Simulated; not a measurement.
# Bi2Pd2, a composed functional: a self-consistent calculation at fixed positions

Program: an electronic-structure code (development build), plane waves with its own PAW datasets. The cell matches entry 9004224 of the Crystallography Open Database, at 1.009 times its volume per atom.

## Input

Lengths are in Å, energies in eV and positions fractional. Keys for the starting density, mixing and convergence are left out.

```yaml
crystal:
  lattice:
    - [4.242664, 0.0, 0.0]
    - [-2.121332, 3.674257, 0.0]
    - [0.0, 0.0, 5.707035]
  atoms:
    - { symbol: Bi, position: [0.33333, 0.66667, 0.25] }
    - { symbol: Bi, position: [0.66666, 0.33333, 0.75] }
    - { symbol: Pd, position: [0.0, 0.0, 0.0], spin: 1.0 }
    - { symbol: Pd, position: [0.0, 0.0, 0.5], spin: 1.0 }
kpoints:
  mp_grid: { grid: [3, 3, 2], shift: [0, 0, 0] }
magnetization:
  spin_polarized: true
scf:
  occupations: { method: cold, width: 0.1964 }
hamiltonian:
  pseudopotentials: { kind: paw }
  xc:
    exchange: hjs_pbesol
    correlation: pbesol
    exx: { coeff: 0.278, omega: 0.254 }
basis:
  ecutwfc: 420
```

## Result

The hybrid ran on the mesh above. Its free energy and density were then corrected to a 5×5×3 mesh, by adding the change that a PBEsol run showed between the two meshes.

- Free energy: -38440.8481 eV per cell, -9610.2120 eV per atom (its zero depends on the PAW datasets)
- Valence electrons: 66
- k-points at the start of the run: 6
- Spin: collinear, with every site's spin moment under 0.01 μB

Electrons near each atom are the smooth valence density's integral over a sphere (radii in Å: Bi 1.40, Pd 1.40). The spheres may overlap, only waves up to 11 Å⁻¹ are summed, and the values aren't ionic charges.

| Atom | Electrons |
|---|---|
| Bi 1 | 12.83 |
| Bi 2 | 12.83 |
| Pd 3 | 17.43 |
| Pd 4 | 17.43 |

Long-wave Fourier components of the smooth valence density, as its integral over the cell times exp(-iG·r), in electrons:

| h k l | d, Å | Re | Im |
|---|---|---|---|
| 1 0 0 | 3.674 | 17.3 | 0.00 |
| 1 -1 0 | 3.674 | 17.3 | 0.00 |
| 0 1 0 | 3.674 | 17.3 | 0.00 |
| 0 1 1 | 3.089 | 14.0 | 0.00 |
| 0 1 -1 | 3.089 | -14.0 | 0.00 |
| 1 0 1 | 3.089 | -14.0 | 0.00 |
| 1 0 -1 | 3.089 | 14.0 | 0.00 |
| 1 -1 1 | 3.089 | 14.0 | 0.00 |
| 1 -1 -1 | 3.089 | -14.0 | 0.00 |
| 0 0 2 | 2.853 | 7.58 | 0.00 |
| 0 1 2 | 2.254 | 22.9 | 0.00 |
| 0 1 -2 | 2.254 | 22.9 | 0.00 |
| 1 0 2 | 2.254 | 22.9 | 0.00 |
| 1 0 -2 | 2.254 | 22.9 | 0.00 |

This state isn't known to be the ground state.
